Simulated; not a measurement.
# Ge2Co2S2, HSE06: a self-consistent calculation at fixed positions

Program: an electronic-structure code (development build), plane waves with its own PAW datasets. The cell is a known structure type with other elements put in, at an estimated volume. It was generated, and needn't be a real material.

## Input

Lengths are in Å, energies in eV and positions fractional. Keys for the starting density, mixing and convergence are left out.

```yaml
crystal:
  lattice:
    - [3.517476, 0.0, 0.0]
    - [0.0, 3.517476, 0.0]
    - [0.0, 0.0, 7.79496]
  atoms:
    - { symbol: Ge, position: [0.0, 0.0, 0.0] }
    - { symbol: Ge, position: [0.5, 0.5, 0.0] }
    - { symbol: Co, position: [0.0, 0.5, 0.277], spin: 3.0 }
    - { symbol: Co, position: [0.5, 0.0, 0.723], spin: 3.0 }
    - { symbol: S, position: [0.0, 0.5, 0.622] }
    - { symbol: S, position: [0.5, 0.0, 0.378] }
kpoints:
  mp_grid: { grid: [5, 5, 3], shift: [0, 0, 0] }
magnetization:
  spin_polarized: true
scf:
  occupations: { method: methfessel_paxton, width: 0.0781 }
hamiltonian:
  pseudopotentials: { kind: paw }
  xc: hse06
basis:
  ecutwfc: 420
```

## Result

- Free energy: -20644.0209 eV per cell, -3440.6701 eV per atom (its zero depends on the PAW datasets)
- Energy extrapolated to zero smearing: -20644.0205 eV per cell
- Valence electrons: 74
- k-points at the start of the run: 12
- Spin: collinear
- Total spin moment of the cell: about 5.0 μB

Electrons near each atom are the smooth valence density's integral over a sphere (radii in Å: Ge 1.40, Co 1.39, S 1.32). The spheres may overlap, only waves up to 11 Å⁻¹ are summed, and the values aren't ionic charges. The spin moments are the program's own, from other spheres that don't overlap.

| Atom | Electrons | Spin moment, μB |
|---|---|---|
| Ge 1 | 13.10 | 0.03 |
| Ge 2 | 13.17 | -0.07 |
| Co 3 | 16.04 | 2.51 |
| Co 4 | 16.04 | 2.51 |
| S 5 | 5.25 | 0.02 |
| S 6 | 5.25 | 0.02 |

Long-wave Fourier components of the smooth valence density, as its integral over the cell times exp(-iG·r), in electrons:

| h k l | d, Å | Re | Im |
|---|---|---|---|
| 0 0 1 | 7.795 | 13.0 | 0.00 |
| 0 0 2 | 3.897 | -4.04 | 0.00 |
| 0 1 0 | 3.518 | -0.05 | 0.00 |
| 1 0 0 | 3.518 | -0.05 | 0.00 |
| 0 1 1 | 3.206 | -0.03 | 21.3 |
| 0 1 -1 | 3.206 | -0.03 | -21.3 |
| 1 0 1 | 3.206 | -0.03 | -21.3 |
| 1 0 -1 | 3.206 | -0.03 | 21.3 |
| 0 1 2 | 2.611 | 0.01 | -3.67 |
| 0 1 -2 | 2.611 | 0.01 | 3.67 |
| 1 0 2 | 2.611 | 0.01 | 3.67 |
| 1 0 -2 | 2.611 | 0.01 | -3.67 |
| 0 0 3 | 2.598 | 31.6 | 0.00 |
| 1 1 0 | 2.487 | -8.73 | 0.00 |

This state isn't known to be the ground state. A hybrid can settle in a wrong state on a partly filled d or f shell, so these values are doubtful.
